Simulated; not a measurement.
# Ni2BaP2, PBE: a self-consistent calculation at fixed positions

Program: an electronic-structure code (development build), plane waves with its own PAW datasets. The cell is a known structure type with other elements put in, then strained and with its atoms displaced. It was generated, and needn't be a real material.

## Input

Lengths are in Å, energies in eV and positions fractional. Keys for the starting density, mixing and convergence are left out.

```yaml
crystal:
  lattice:
    - [0.007288, 3.772257, -0.017557]
    - [3.786835, 0.007288, -0.003269]
    - [1.902357, 1.918217, -6.114272]
  atoms:
    - { symbol: Ni, position: [0.737985, 0.249894, 0.502019] }
    - { symbol: Ni, position: [0.286883, 0.770161, 0.488415] }
    - { symbol: Ba, position: [0.976192, 0.9638, 0.9974] }
    - { symbol: P, position: [0.385284, 0.335874, 0.316344] }
    - { symbol: P, position: [0.658946, 0.632728, 0.690474] }
kpoints:
  mp_grid: { grid: [5, 5, 3], shift: [0.0, 0.5, 0.5] }
magnetization:
  spin_polarized: false
scf:
  occupations: { method: fermi_dirac }
  lower_state_search: "off"
hamiltonian:
  pseudopotentials: { kind: paw }
  xc: pbe
basis:
  ecutwfc: 420
```

## Result

- Free energy: -19143.9057 eV per cell, -3828.7811 eV per atom (its zero depends on the PAW datasets)
- Energy extrapolated to zero smearing: -19143.8429 eV per cell
- Valence electrons: 56
- k-points at the start of the run: 38
- Spin: not polarised

Electrons near each atom are the smooth valence density's integral over a sphere (radii in Å: Ni 1.38, Ba 1.40, P 1.39). The spheres may overlap, only waves up to 11 Å⁻¹ are summed, and the values aren't ionic charges.

| Atom | Electrons |
|---|---|
| Ni 1 | 18.36 |
| Ni 2 | 18.31 |
| Ba 3 | 7.44 |
| P 4 | 5.25 |
| P 5 | 4.97 |

Long-wave Fourier components of the smooth valence density, as its integral over the cell times exp(-iG·r), in electrons:

| h k l | d, Å | Re | Im |
|---|---|---|---|
| 0 0 1 | 6.104 | -29.0 | -0.82 |
| 0 1 1 | 3.619 | 1.27 | 0.95 |
| 0 1 0 | 3.615 | 3.36 | 0.63 |
| 1 0 1 | 3.614 | 5.58 | 0.98 |
| 1 0 0 | 3.595 | -3.24 | 1.50 |
| 0 0 2 | 3.052 | 28.0 | 1.88 |
| 1 0 2 | 2.779 | 3.92 | 0.02 |
| 0 1 2 | 2.775 | 5.11 | 0.91 |
| 0 1 -1 | 2.770 | 2.83 | 1.21 |
| 1 0 -1 | 2.754 | 10.6 | -0.50 |
| 1 1 1 | 2.678 | -19.9 | 3.66 |
| 1 -1 0 | 2.667 | -20.2 | -0.50 |
| 1 1 2 | 2.459 | 25.0 | -1.02 |
| 1 -1 1 | 2.449 | 25.6 | 0.50 |

This state isn't known to be the ground state.
